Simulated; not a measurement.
# CdCuLa2Se2O2, B3LYP: a self-consistent calculation at fixed positions

Program: an electronic-structure code (development build), plane waves with its own PAW datasets. The cell is a crystal's, with a point defect. It was generated, and needn't be a real material.

## Input

Lengths are in Å, energies in eV and positions fractional. Keys for the starting density, mixing and convergence are left out.

```yaml
crystal:
  lattice:
    - [4.10069, -0.02284, 0.038348]
    - [-0.02284, 4.212016, -0.080289]
    - [0.08295, -0.173671, 8.772575]
  atoms:
    - { symbol: Cd, position: [0.229248, 0.77077, 0.525847] }
    - { symbol: Cu, position: [0.759852, 0.229933, 0.485213] }
    - { symbol: La, position: [0.201434, 0.247989, 0.120895] }
    - { symbol: La, position: [0.717843, 0.733154, 0.839441] }
    - { symbol: Se, position: [0.257846, 0.223241, 0.636921] }
    - { symbol: Se, position: [0.722004, 0.694286, 0.348397] }
    - { symbol: O, position: [0.211986, 0.824848, 0.994843] }
    - { symbol: O, position: [0.741642, 0.23658, 0.012032] }
kpoints:
  mp_grid: { grid: [3, 3, 1], shift: [0, 0, 0] }
magnetization:
  spin_polarized: false
scf:
  occupations: { method: gaussian, width: 0.0207 }
hamiltonian:
  pseudopotentials: { kind: paw }
  xc: b3lyp
total_charge: -2
basis:
  ecutwfc: 420
```

## Result

The hybrid ran on the mesh above. Its free energy and density were then corrected to a 5×4×2 mesh, by adding the change that a BLYP run showed between the two meshes.

- Free energy: -39505.9348 eV per cell, -4938.2418 eV per atom (its zero depends on the PAW datasets)
- Valence electrons: 107
- k-points at the start of the run: 5
- Spin: not polarised

Electrons near each atom are the smooth valence density's integral over a sphere (radii in Å: Cd 1.40, Cu 1.40, La 1.40, Se 1.40, O 0.95). The spheres may overlap, only waves up to 11 Å⁻¹ are summed, and the values aren't ionic charges.

| Atom | Electrons |
|---|---|
| Cd 1 | 19.53 |
| Cu 2 | 18.95 |
| La 3 | 8.65 |
| La 4 | 8.35 |
| Se 5 | 15.83 |
| Se 6 | 15.43 |
| O 7 | 5.83 |
| O 8 | 5.81 |

Long-wave Fourier components of the smooth valence density, as its integral over the cell times exp(-iG·r), in electrons:

| h k l | d, Å | Re | Im |
|---|---|---|---|
| 0 0 1 | 8.767 | -32.0 | 1.76 |
| 0 0 2 | 4.383 | 33.6 | -3.91 |
| 0 1 0 | 4.209 | 4.12 | -1.60 |
| 1 0 0 | 4.100 | 1.79 | 0.69 |
| 0 1 -1 | 3.853 | -6.00 | -4.45 |
| 1 0 1 | 3.740 | 15.8 | -1.26 |
| 0 1 1 | 3.739 | 5.41 | 5.01 |
| 1 0 -1 | 3.688 | -15.3 | -0.29 |
| 0 1 -2 | 3.097 | 29.9 | 0.11 |
| 1 0 2 | 3.022 | -30.0 | -5.57 |
| 0 1 2 | 2.979 | -14.7 | -11.7 |
| 1 0 -2 | 2.967 | 38.6 | 1.55 |
| 1 -1 0 | 2.953 | -6.19 | -6.25 |
| 0 0 3 | 2.922 | -3.45 | 1.80 |

This state isn't known to be the ground state.
